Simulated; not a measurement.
# AuLuP4Sc4, r2SCAN: a self-consistent calculation at fixed positions

Program: an electronic-structure code (development build), plane waves with its own PAW datasets. The cell is a stack of two films. It was generated, and needn't be a real material.

## Input

Lengths are in Å, energies in eV and positions fractional. Keys for the starting density, mixing and convergence are left out.

```yaml
crystal:
  lattice:
    - [3.561107, -0.018912, 0.047178]
    - [-0.018912, 3.632505, -0.105273]
    - [0.200662, -0.447753, 15.577117]
  atoms:
    - { symbol: Au, position: [0.232293, 0.452634, 0.158239] }
    - { symbol: Lu, position: [0.688837, 0.97338, 0.052963] }
    - { symbol: P, position: [0.844837, 0.557325, 0.333337] }
    - { symbol: P, position: [0.317863, 0.080179, 0.510863] }
    - { symbol: P, position: [0.762999, 0.571673, 0.696949] }
    - { symbol: P, position: [0.310415, 0.081453, 0.887386] }
    - { symbol: Sc, position: [0.292663, 0.056337, 0.331406] }
    - { symbol: Sc, position: [0.821458, 0.596694, 0.517301] }
    - { symbol: Sc, position: [0.324612, 0.080449, 0.695114] }
    - { symbol: Sc, position: [0.792261, 0.601075, 0.885886] }
kpoints:
  mp_grid: { grid: [5, 5, 2], shift: [0.5, 0.5, 0.5] }
magnetization:
  spin_polarized: false
scf:
  occupations: { method: fermi_dirac }
  lower_state_search: "off"
hamiltonian:
  pseudopotentials: { kind: paw }
  xc: r2scan
basis:
  ecutwfc: 500
```

## Result

- Free energy: -39518.2395 eV per cell, -3951.8240 eV per atom (its zero depends on the PAW datasets)
- Energy extrapolated to zero smearing: -39518.1904 eV per cell
- Valence electrons: 108
- k-points at the start of the run: 25
- Spin: not polarised

Electrons near each atom are the smooth valence density's integral over a sphere (radii in Å: Au 1.40, Lu 1.40, P 1.39, Sc 1.40). The spheres may overlap, only waves up to 11 Å⁻¹ are summed, and the values aren't ionic charges.

| Atom | Electrons |
|---|---|
| Au 1 | 17.84 |
| Lu 2 | 22.80 |
| P 3 | 4.73 |
| P 4 | 4.78 |
| P 5 | 4.80 |
| P 6 | 4.74 |
| Sc 7 | 9.68 |
| Sc 8 | 9.67 |
| Sc 9 | 9.70 |
| Sc 10 | 9.75 |

Long-wave Fourier components of the smooth valence density, as its integral over the cell times exp(-iG·r), in electrons:

| h k l | d, Å | Re | Im |
|---|---|---|---|
| 0 0 1 | 15.554 | 16.7 | -10.8 |
| 0 0 2 | 7.777 | 8.79 | -15.8 |
| 0 0 3 | 5.185 | 0.27 | -12.7 |
| 0 0 4 | 3.888 | -8.14 | -8.48 |
| 0 1 0 | 3.628 | 6.65 | 1.11 |
| 0 1 -1 | 3.579 | 11.7 | 0.00 |
| 1 0 0 | 3.560 | -6.08 | 4.13 |
| 1 0 1 | 3.490 | -15.4 | 11.6 |
| 0 1 1 | 3.489 | 3.93 | 3.50 |
| 1 0 -1 | 3.451 | 3.59 | 12.5 |
| 0 1 -2 | 3.363 | 13.9 | 10.9 |
| 1 0 2 | 3.269 | -4.36 | 32.8 |
| 0 1 2 | 3.218 | 5.43 | 8.05 |
| 1 0 -2 | 3.206 | 1.79 | 23.0 |

This state isn't known to be the ground state.
